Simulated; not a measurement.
# Ni2Ga2, BLYP with spin-orbit coupling: a self-consistent calculation at fixed positions

Program: an electronic-structure code (development build), plane waves with its own PAW datasets. The cell is strained, with displaced atoms. It was generated, and needn't be a real material.

## Input

Lengths are in Å, energies in eV and positions fractional. Keys for the starting density, mixing and convergence are left out.

```yaml
crystal:
  lattice:
    - [2.927781, 0.050492, -2.945012]
    - [0.001809, 2.959428, -0.048683]
    - [2.905071, -0.046875, 2.922302]
  atoms:
    - { symbol: Ni, position: [0.986765, 0.479338, 0.514763], spin: 2, spin_axis: [0.70497, -0.01138, 0.70915] }
    - { symbol: Ni, position: [0.512817, 0.523135, 0.989278], spin: 2, spin_axis: [0.70497, -0.01138, 0.70915] }
    - { symbol: Ga, position: [0.01691, 0.991886, 0.995452] }
    - { symbol: Ga, position: [0.494312, 0.985238, 0.485844] }
kpoints:
  mp_grid: { grid: [4, 6, 5], shift: [0.5, 0.5, 0.5] }
magnetization:
  noncollinear: true
  spin_orbit: true
scf:
  occupations: { method: gaussian, width: 0.0487 }
hamiltonian:
  pseudopotentials: { kind: paw_fr }
  xc: blyp
basis:
  ecutwfc: 420
```

## Result

- Free energy: -19283.7643 eV per cell, -4820.9411 eV per atom (its zero depends on the PAW datasets)
- Energy extrapolated to zero smearing: -19283.7635 eV per cell
- Valence electrons: 62
- k-points at the start of the run: 120
- Spin: spinor wavefunctions, with every site's spin moment under 0.01 μB

Electrons near each atom are the smooth valence density's integral over a sphere (radii in Å: Ni 1.38, Ga 1.40). The spheres may overlap, only waves up to 11 Å⁻¹ are summed, and the values aren't ionic charges.

| Atom | Electrons |
|---|---|
| Ni 1 | 17.90 |
| Ni 2 | 17.92 |
| Ga 3 | 12.40 |
| Ga 4 | 12.40 |

Long-wave Fourier components of the smooth valence density, as its integral over the cell times exp(-iG·r), in electrons:

| h k l | d, Å | Re | Im |
|---|---|---|---|
| 1 0 0 | 4.152 | -0.06 | 1.04 |
| 0 0 1 | 4.120 | 0.07 | 1.84 |
| 0 1 0 | 2.958 | -8.91 | 1.52 |
| 1 0 -1 | 2.932 | -8.83 | -2.08 |
| 1 0 1 | 2.916 | -9.17 | 0.73 |
| 1 1 0 | 2.437 | 0.02 | -6.79 |
| 0 1 -1 | 2.429 | -0.03 | 5.42 |
| 1 -1 0 | 2.382 | -0.10 | 0.57 |
| 0 1 1 | 2.378 | 0.14 | 0.59 |
| 1 1 -1 | 2.118 | 35.5 | -0.19 |
| 1 1 1 | 2.078 | 35.5 | 0.94 |
| 2 0 0 | 2.076 | 35.4 | -0.94 |
| 1 -1 1 | 2.076 | 35.6 | -0.76 |
| 0 0 2 | 2.060 | 35.2 | 1.12 |

This state isn't known to be the ground state.
